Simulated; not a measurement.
# Li4S4H4, r2SCAN: a self-consistent calculation at fixed positions

Program: an electronic-structure code (development build), plane waves with its own PAW datasets. The cell is strained, with displaced atoms. It was generated, and needn't be a real material.

## Input

Lengths are in Å, energies in eV and positions fractional. Keys for the starting density, mixing and convergence are left out.

```yaml
crystal:
  lattice:
    - [-6.299704, 0.002053, -0.018593]
    - [0.018527, -5.832928, 5.271992]
    - [0.00739, 2.860403, 2.578882]
  atoms:
    - { symbol: Li, position: [0.500131, 0.253251, 0.480245] }
    - { symbol: Li, position: [0.488663, 0.740419, 0.492128] }
    - { symbol: Li, position: [0.014552, 0.257511, 0.493381] }
    - { symbol: Li, position: [0.00195, 0.759811, 0.519727] }
    - { symbol: S, position: [0.25137, 0.241653, 0.980481] }
    - { symbol: S, position: [0.255029, 0.747161, 0.019929] }
    - { symbol: S, position: [0.744546, 0.491502, 0.484481] }
    - { symbol: S, position: [0.743455, 0.004311, 0.488589] }
    - { symbol: H, position: [0.748296, 0.486064, 0.164199] }
    - { symbol: H, position: [0.756474, 0.985988, 0.138467] }
    - { symbol: H, position: [0.258438, 0.075248, 0.994439] }
    - { symbol: H, position: [0.256976, 0.563999, 0.980591] }
kpoints:
  mp_grid: { grid: [3, 3, 5], shift: [0.5, 0.5, 0.0] }
magnetization:
  spin_polarized: false
scf:
  occupations: { method: fermi_dirac }
  lower_state_search: "off"
hamiltonian:
  pseudopotentials: { kind: paw }
  xc: r2scan
basis:
  ecutwfc: 500
```

## Result

- Free energy: -4517.5642 eV per cell, -376.4637 eV per atom (its zero depends on the PAW datasets)
- Energy extrapolated to zero smearing: -4517.5642 eV per cell
- Valence electrons: 40
- k-points at the start of the run: 23
- Spin: not polarised

Electrons near each atom are the smooth valence density's integral over a sphere (radii in Å: Li 1.40, S 1.32, H 0.66). The spheres may overlap, only waves up to 11 Å⁻¹ are summed, and the values aren't ionic charges.

| Atom | Electrons |
|---|---|
| Li 1 | 2.80 |
| Li 2 | 2.77 |
| Li 3 | 2.75 |
| Li 4 | 2.66 |
| S 5 | 5.59 |
| S 6 | 5.48 |
| S 7 | 5.66 |
| S 8 | 5.53 |
| H 9 | 0.88 |
| H 10 | 0.75 |
| H 11 | 0.78 |
| H 12 | 0.67 |

Long-wave Fourier components of the smooth valence density, as its integral over the cell times exp(-iG·r), in electrons:

| h k l | d, Å | Re | Im |
|---|---|---|---|
| 0 1 0 | 7.821 | 0.00 | -0.51 |
| 1 0 0 | 6.300 | -0.67 | -0.38 |
| 1 -1 0 | 4.918 | -0.07 | -0.05 |
| 1 1 0 | 4.894 | 0.52 | -0.19 |
| 0 2 0 | 3.911 | -6.28 | -0.95 |
| 0 0 1 | 3.831 | -6.37 | -1.95 |
| 0 1 -1 | 3.588 | 0.00 | 0.05 |
| 1 -2 0 | 3.330 | 1.81 | 12.8 |
| 1 2 0 | 3.315 | -2.00 | 14.0 |
| 0 1 1 | 3.310 | 0.55 | 0.42 |
| 1 0 -1 | 3.279 | -1.64 | -13.0 |
| 1 0 1 | 3.267 | 1.81 | -11.9 |
| 2 0 0 | 3.150 | -6.20 | -0.17 |
| 1 1 -1 | 3.120 | -0.13 | 0.64 |

This state isn't known to be the ground state.
